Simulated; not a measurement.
# Li2SrTeO6, revPBE: a self-consistent calculation at fixed positions

Program: an electronic-structure code (development build), plane waves with its own PAW datasets. The cell is a known structure type with other elements put in, at an estimated volume. It was generated, and needn't be a real material.

## Input

Lengths are in Å, energies in eV and positions fractional. Keys for the starting density, mixing and convergence are left out.

```yaml
crystal:
  lattice:
    - [5.45216, 0.0, 0.0]
    - [-2.72608, 4.721716, 0.0]
    - [-2.72608, 1.573905, 4.865694]
  atoms:
    - { symbol: Li, position: [0.29, 0.71, 0.87] }
    - { symbol: Li, position: [0.76, 0.24, 0.28] }
    - { symbol: Sr, position: [0.993, 0.007, 0.979] }
    - { symbol: Te, position: [0.5, 0.5, 0.5] }
    - { symbol: O, position: [0.126, 0.278, 0.231] }
    - { symbol: O, position: [0.722, 0.617, 0.231] }
    - { symbol: O, position: [0.383, 0.874, 0.231] }
    - { symbol: O, position: [0.228, 0.386, 0.728] }
    - { symbol: O, position: [0.614, 0.114, 0.728] }
    - { symbol: O, position: [0.886, 0.772, 0.728] }
kpoints:
  mp_grid: { grid: [4, 4, 4], shift: [0.0, 0.0, 0.0] }
magnetization:
  spin_polarized: false
scf:
  occupations: { method: fermi_dirac, width: 0.0148 }
  lower_state_search: "off"
hamiltonian:
  pseudopotentials: { kind: paw }
  xc: revpbe
basis:
  ecutwfc: 420
```

## Result

- Free energy: -14353.3022 eV per cell, -1435.3302 eV per atom (its zero depends on the PAW datasets)
- Energy extrapolated to zero smearing: -14353.2949 eV per cell
- Valence electrons: 68
- k-points at the start of the run: 14
- Spin: not polarised

Electrons near each atom are the smooth valence density's integral over a sphere (radii in Å: Li 1.40, Sr 1.40, Te 1.40, O 0.95). The spheres may overlap, only waves up to 11 Å⁻¹ are summed, and the values aren't ionic charges.

| Atom | Electrons |
|---|---|
| Li 1 | 2.94 |
| Li 2 | 2.97 |
| Sr 3 | 8.87 |
| Te 4 | 14.19 |
| O 5 | 5.58 |
| O 6 | 5.58 |
| O 7 | 5.58 |
| O 8 | 5.59 |
| O 9 | 5.59 |
| O 10 | 5.59 |

Long-wave Fourier components of the smooth valence density, as its integral over the cell times exp(-iG·r), in electrons:

| h k l | d, Å | Re | Im |
|---|---|---|---|
| 0 0 1 | 4.866 | -4.40 | 0.29 |
| 1 0 0 | 4.492 | -5.86 | -0.07 |
| 0 1 0 | 4.492 | -5.86 | 0.07 |
| 1 -1 -1 | 4.492 | -5.86 | 0.07 |
| 0 1 1 | 3.964 | 16.7 | 4.10 |
| 1 0 -1 | 3.964 | 16.7 | -4.10 |
| 1 -1 0 | 3.964 | 16.7 | 4.10 |
| 0 1 -1 | 2.887 | 12.7 | 0.10 |
| 1 0 1 | 2.887 | 12.7 | -0.10 |
| 1 -1 -2 | 2.887 | 12.7 | 0.10 |
| 1 1 0 | 2.726 | 4.26 | 0.31 |
| 1 -2 -1 | 2.726 | 4.26 | 0.31 |
| 2 -1 -1 | 2.726 | 4.26 | -0.31 |
| 0 1 2 | 2.483 | -4.90 | 1.64 |

This state isn't known to be the ground state.
